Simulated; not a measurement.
# V2Mn2O8, r2SCAN: a self-consistent calculation at fixed positions

Program: an electronic-structure code (development build), plane waves with its own PAW datasets. The cell is a known structure type with other elements put in, at an estimated volume. It was generated, and needn't be a real material.

## Input

Lengths are in Å, energies in eV and positions fractional. Keys for the starting density, mixing and convergence are left out.

```yaml
crystal:
  lattice:
    - [5.00191796, 0.0, 0.0]
    - [0.0, 5.61813985, 0.0]
    - [-0.00486951, 0.0, 4.6462122]
  atoms:
    - { symbol: V, position: [0.25, 0.6687, 0.5] }
    - { symbol: V, position: [0.75, 0.3313, 0.5] }
    - { symbol: Mn, position: [0.25, 0.1824, 0.0] }
    - { symbol: Mn, position: [0.75, 0.8176, 0.0] }
    - { symbol: O, position: [0.919, 0.116, 0.767] }
    - { symbol: O, position: [0.581, 0.116, 0.233] }
    - { symbol: O, position: [0.081, 0.884, 0.233] }
    - { symbol: O, position: [0.419, 0.884, 0.767] }
    - { symbol: O, position: [0.418, 0.384, 0.738] }
    - { symbol: O, position: [0.082, 0.384, 0.262] }
    - { symbol: O, position: [0.582, 0.616, 0.262] }
    - { symbol: O, position: [0.918, 0.616, 0.738] }
kpoints:
  mp_grid: { grid: [4, 3, 4], shift: [0.0, 0.0, 0.5] }
magnetization:
  spin_polarized: false
scf:
  occupations: { method: gaussian, width: 0.2646 }
  lower_state_search: "off"
hamiltonian:
  pseudopotentials: { kind: paw }
  xc: r2scan
basis:
  ecutwfc: 500
```

## Result

- Free energy: -18191.2536 eV per cell, -1515.9378 eV per atom (its zero depends on the PAW datasets)
- Energy extrapolated to zero smearing: -18191.0119 eV per cell
- Valence electrons: 104
- k-points at the start of the run: 16
- Spin: not polarised

Electrons near each atom are the smooth valence density's integral over a sphere (radii in Å: V 1.40, Mn 1.40, O 0.95). The spheres may overlap, only waves up to 11 Å⁻¹ are summed, and the values aren't ionic charges.

| Atom | Electrons |
|---|---|
| V 1 | 12.57 |
| V 2 | 12.57 |
| Mn 3 | 15.04 |
| Mn 4 | 15.04 |
| O 5 | 5.61 |
| O 6 | 5.61 |
| O 7 | 5.61 |
| O 8 | 5.61 |
| O 9 | 5.66 |
| O 10 | 5.66 |
| O 11 | 5.66 |
| O 12 | 5.66 |

Long-wave Fourier components of the smooth valence density, as the integral over the cell of the density times exp(-iG·r), in electrons:

| h k l | d, Å | Re | Im |
|---|---|---|---|
| 0 1 0 | 5.618 | 0.10 | 0.00 |
| 0 0 1 | 4.646 | 5.00 | 0.00 |
| 1 1 0 | 3.736 | -4.70 | 0.00 |
| 1 -1 0 | 3.736 | 4.70 | 0.00 |
| 0 1 1 | 3.580 | 20.6 | 0.00 |
| 0 1 -1 | 3.580 | 20.6 | 0.00 |
| 1 1 -1 | 2.913 | -31.0 | 0.00 |
| 1 -1 -1 | 2.913 | 31.0 | 0.00 |
| 1 1 1 | 2.910 | -30.9 | 0.00 |
| 1 -1 1 | 2.910 | 30.9 | 0.00 |
| 0 2 0 | 2.809 | -17.3 | 0.00 |
| 2 0 0 | 2.501 | -16.1 | 0.00 |
| 1 2 0 | 2.449 | -10.4 | 0.00 |
| 1 -2 0 | 2.449 | 10.4 | 0.00 |

This state isn't known to be the ground state. Spin polarisation was switched off, and a magnetic state may lie much lower.
